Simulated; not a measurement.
# CoF6Rb2, r2SCAN: a self-consistent calculation at fixed positions

Program: an electronic-structure code (development build), plane waves with its own PAW datasets. The cell is a known structure type with other elements put in, at an estimated volume. It was generated, and needn't be a real material.

## Input

Lengths are in Å, energies in eV and positions fractional. Keys for the starting density, mixing and convergence are left out.

```yaml
crystal:
  lattice:
    - [0.0, 4.299504, 4.299504]
    - [4.299504, 0.0, 4.299504]
    - [4.299504, 4.299504, 0.0]
  atoms:
    - { symbol: Co, position: [0.0, 0.0, 0.0] }
    - { symbol: F, position: [0.79, 0.21, 0.21] }
    - { symbol: F, position: [0.21, 0.79, 0.21] }
    - { symbol: F, position: [0.21, 0.79, 0.79] }
    - { symbol: F, position: [0.79, 0.21, 0.79] }
    - { symbol: F, position: [0.21, 0.21, 0.79] }
    - { symbol: F, position: [0.79, 0.79, 0.21] }
    - { symbol: Rb, position: [0.25, 0.25, 0.25] }
    - { symbol: Rb, position: [0.75, 0.75, 0.75] }
kpoints:
  mp_grid: { grid: [4, 4, 4], shift: [0.0, 0.0, 0.0] }
magnetization:
  spin_polarized: true
  magnetic_field: -27.27
scf:
  occupations: { method: gaussian, width: 0.0254 }
hamiltonian:
  pseudopotentials: { kind: paw }
  xc: r2scan
basis:
  ecutwfc: 500
```

## Result

- Free energy: -16551.7919 eV per cell, -1839.0880 eV per atom (its zero depends on the PAW datasets)
- Energy extrapolated to zero smearing: -16551.7919 eV per cell
- Valence electrons: 77
- k-points at the start of the run: 36 (the crystal's symmetry wasn't imposed)
- Spin: collinear
- Total spin moment of the cell: about -1.0 μB

Electrons near each atom are the smooth valence density's integral over a sphere (radii in Å: Co 1.39, F 0.96, Rb 1.40). The spheres may overlap, only waves up to 11 Å⁻¹ are summed, and the values aren't ionic charges. The spin moments are the program's own, from other spheres that don't overlap.

| Atom | Electrons | Spin moment, μB |
|---|---|---|
| Co 1 | 18.54 | -0.85 |
| F 2 | 6.71 | -0.01 |
| F 3 | 6.71 | -0.01 |
| F 4 | 6.71 | -0.01 |
| F 5 | 6.71 | -0.01 |
| F 6 | 6.71 | -0.01 |
| F 7 | 6.71 | -0.01 |
| Rb 8 | 7.48 | 0.00 |
| Rb 9 | 7.48 | 0.00 |

Long-wave Fourier components of the smooth valence density, as its integral over the cell times exp(-iG·r), in electrons:

| h k l | d, Å | Re | Im |
|---|---|---|---|
| 0 0 1 | 4.965 | 24.3 | 0.00 |
| 0 1 0 | 4.965 | 24.3 | 0.00 |
| 1 0 0 | 4.965 | 24.3 | 0.00 |
| 1 1 1 | 4.965 | 24.3 | 0.00 |
| 0 1 1 | 4.300 | 16.4 | 0.00 |
| 1 0 1 | 4.300 | 16.4 | 0.00 |
| 1 1 0 | 4.300 | 16.4 | 0.00 |
| 0 1 -1 | 3.040 | 12.5 | 0.00 |
| 1 0 -1 | 3.040 | 12.5 | 0.00 |
| 1 1 2 | 3.040 | 12.5 | 0.00 |
| 1 2 1 | 3.040 | 12.4 | 0.00 |
| 1 -1 0 | 3.040 | 12.4 | 0.00 |
| 2 1 1 | 3.040 | 12.4 | 0.00 |
| 0 1 2 | 2.593 | 9.43 | 0.00 |

This state isn't known to be the ground state.
